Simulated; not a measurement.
# Pb2Ag2Br2O2In6Ta2, a composed functional: a self-consistent calculation at fixed positions

Program: an electronic-structure code (development build), plane waves with its own PAW datasets. The cell is a stack of two films. It was generated, and needn't be a real material.

## Input

Lengths are in Å, energies in eV and positions fractional. Keys for the starting density, mixing and convergence are left out.

```yaml
crystal:
  lattice:
    - [4.261255, 0.059362, 0.07298]
    - [-0.059362, -4.048718, 0.054837]
    - [0.355178, -0.266881, 20.149172]
  atoms:
    - { symbol: Pb, position: [0.245035, 0.165923, 0.05499] }
    - { symbol: Pb, position: [0.745834, 0.665493, 0.157835] }
    - { symbol: Ag, position: [0.241567, 0.16181, 0.270468] }
    - { symbol: Ag, position: [0.739958, 0.680065, 0.41659] }
    - { symbol: Br, position: [0.245472, 0.169588, 0.387706] }
    - { symbol: Br, position: [0.746155, 0.669303, 0.296944] }
    - { symbol: O, position: [0.241109, 0.67044, 0.106383] }
    - { symbol: O, position: [0.735689, 0.175596, 0.106949] }
    - { symbol: In, position: [0.959229, 0.948755, 0.668013] }
    - { symbol: In, position: [0.965202, 0.946733, 0.914172] }
    - { symbol: In, position: [0.958165, 0.46288, 0.541484] }
    - { symbol: In, position: [0.958618, 0.459366, 0.791047] }
    - { symbol: In, position: [0.456231, 0.956397, 0.544934] }
    - { symbol: In, position: [0.453949, 0.969707, 0.792468] }
    - { symbol: Ta, position: [0.467519, 0.457096, 0.668011] }
    - { symbol: Ta, position: [0.457986, 0.453373, 0.915091] }
kpoints:
  mp_grid: { grid: [4, 5, 1], shift: [0.0, 0.0, 0.5] }
magnetization:
  spin_polarized: false
scf:
  occupations: { method: gaussian, width: 0.0734 }
  lower_state_search: "off"
hamiltonian:
  pseudopotentials: { kind: paw }
  xc:
    exchange: { pbe: { weight: 1.0, kappa: 1.203, mu: 0.1007 } }
    correlation: lyp
basis:
  ecutwfc: 420
```

## Result

- Free energy: -97353.9079 eV per cell, -6084.6192 eV per atom (its zero depends on the PAW datasets)
- Energy extrapolated to zero smearing: -97353.9002 eV per cell
- Valence electrons: 196
- k-points at the start of the run: 11
- Spin: not polarised

Electrons near each atom are the smooth valence density's integral over a sphere (radii in Å: Pb 1.40, Ag 1.40, Br 1.40, O 0.95, In 1.40, Ta 1.40). The spheres may overlap, only waves up to 11 Å⁻¹ are summed, and the values aren't ionic charges.

| Atom | Electrons |
|---|---|
| Pb 1 | 12.00 |
| Pb 2 | 12.07 |
| Ag 3 | 18.00 |
| Ag 4 | 18.05 |
| Br 5 | 6.19 |
| Br 6 | 6.21 |
| O 7 | 5.61 |
| O 8 | 5.61 |
| In 9 | 11.64 |
| In 10 | 11.62 |
| In 11 | 11.53 |
| In 12 | 11.57 |
| In 13 | 11.51 |
| In 14 | 11.58 |
| Ta 15 | 10.97 |
| Ta 16 | 10.92 |

Long-wave Fourier components of the smooth valence density, as its integral over the cell times exp(-iG·r), in electrons:

| h k l | d, Å | Re | Im |
|---|---|---|---|
| 0 0 1 | 20.134 | -4.74 | 4.27 |
| 0 0 2 | 10.067 | -6.45 | -1.13 |
| 0 0 3 | 6.712 | -6.59 | -2.85 |
| 0 0 4 | 5.034 | -12.7 | -5.97 |
| 1 0 0 | 4.258 | 1.08 | 0.06 |
| 1 0 1 | 4.196 | -0.31 | -12.7 |
| 1 0 -1 | 4.136 | 2.10 | -14.1 |
| 0 1 0 | 4.046 | 2.41 | 1.79 |
| 0 0 5 | 4.027 | -17.2 | -0.40 |
| 0 1 1 | 3.988 | 4.71 | -12.2 |
| 1 0 2 | 3.972 | -4.47 | 6.30 |
| 0 1 -1 | 3.946 | 6.76 | -11.5 |
| 1 0 -2 | 3.873 | 3.08 | 6.01 |
| 0 1 2 | 3.791 | -7.54 | 5.35 |

This state isn't known to be the ground state.
